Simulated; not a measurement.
# As8Ag4Nd4, a composed functional: a self-consistent calculation at fixed positions

Program: an electronic-structure code (development build), plane waves with its own PAW datasets. The cell is a slab in vacuum. It was generated, and needn't be a real material.

## Input

Lengths are in Å, energies in eV and positions fractional. Keys for the starting density, mixing and convergence are left out.

```yaml
crystal:
  lattice:
    - [11.089958, 0.0, 0.0]
    - [-1.398821, -5.309691, 0.0]
    - [0.0, 0.0, 13.158218]
  atoms:
    - { symbol: As, position: [0.105693, 0.634932, 0.177257] }
    - { symbol: As, position: [0.053034, 0.080403, 0.375111] }
    - { symbol: As, position: [0.784474, 0.940488, 0.095499] }
    - { symbol: As, position: [0.726126, 0.445458, 0.28176] }
    - { symbol: Ag, position: [0.006296, 0.882596, 0.025605] }
    - { symbol: Ag, position: [0.92257, 0.233375, 0.223673] }
    - { symbol: Ag, position: [0.985331, 0.314748, 0.004798] }
    - { symbol: Ag, position: [0.907635, 0.809917, 0.221186] }
    - { symbol: Nd, position: [0.682358, 0.423919, 0.072912] }
    - { symbol: Nd, position: [0.622842, 0.849109, 0.249962] }
    - { symbol: Nd, position: [0.212028, 0.104361, 0.172041] }
    - { symbol: Nd, position: [0.156364, 0.646555, 0.386842] }
    - { symbol: As, position: [0.442636, 0.055495, 0.116355] }
    - { symbol: As, position: [0.376517, 0.471283, 0.316152] }
    - { symbol: As, position: [0.457954, 0.452342, 0.105185] }
    - { symbol: As, position: [0.395812, 0.030103, 0.359851] }
kpoints:
  mp_grid: { grid: [2, 4, 1], shift: [0.0, 0.0, 0.0] }
magnetization:
  spin_polarized: false
scf:
  occupations: { method: cold, width: 0.0888 }
  lower_state_search: "off"
hamiltonian:
  pseudopotentials: { kind: paw }
  xc: { exchange: { b88: 0.81, rpbe: 0.19 }, correlation: lda }
basis:
  ecutwfc: 420
```

## Result

- Free energy: -99550.1650 eV per cell, -6221.8853 eV per atom (its zero depends on the PAW datasets)
- Energy extrapolated to zero smearing: -99550.1212 eV per cell
- Valence electrons: 252
- k-points at the start of the run: 6
- Spin: not polarised

Electrons near each atom are the smooth valence density's integral over a sphere (radii in Å: As 1.40, Ag 1.40, Nd 1.40). The spheres may overlap, only waves up to 11 Å⁻¹ are summed, and the values aren't ionic charges.

| Atom | Electrons |
|---|---|
| As 1 | 14.29 |
| As 2 | 14.04 |
| As 3 | 14.44 |
| As 4 | 14.17 |
| Ag 5 | 18.15 |
| Ag 6 | 18.38 |
| Ag 7 | 18.04 |
| Ag 8 | 18.53 |
| Nd 9 | 11.75 |
| Nd 10 | 11.64 |
| Nd 11 | 11.71 |
| Nd 12 | 11.58 |
| As 13 | 14.38 |
| As 14 | 14.01 |
| As 15 | 14.45 |
| As 16 | 13.94 |

Long-wave Fourier components of the smooth valence density, as the integral over the cell of the density times exp(-iG·r), in electrons:

| h k l | d, Å | Re | Im |
|---|---|---|---|
| 0 0 1 | 13.158 | 63.8 | -169 |
| 1 0 0 | 10.724 | 40.3 | 3.98 |
| 1 0 1 | 8.313 | 24.7 | 13.5 |
| 1 0 -1 | 8.313 | 18.1 | 40.7 |
| 0 0 2 | 6.579 | -31.2 | -33.5 |
| 1 0 2 | 5.608 | 35.8 | -8.17 |
| 1 0 -2 | 5.608 | -15.4 | -7.81 |
| 2 0 0 | 5.362 | 42.2 | 19.1 |
| 1 -1 0 | 5.329 | 20.2 | -10.9 |
| 0 1 0 | 5.310 | 14.9 | -8.78 |
| 2 0 1 | 4.966 | 44.7 | -4.06 |
| 2 0 -1 | 4.966 | 10.9 | 20.4 |
| 1 -1 1 | 4.939 | 2.52 | -17.2 |
| 1 -1 -1 | 4.939 | 20.8 | 10.8 |

A later search on this cell and these settings reached a state 1.1 meV per atom lower, so the state above isn't the ground state. Spin polarisation was switched off, and a magnetic state may lie much lower.
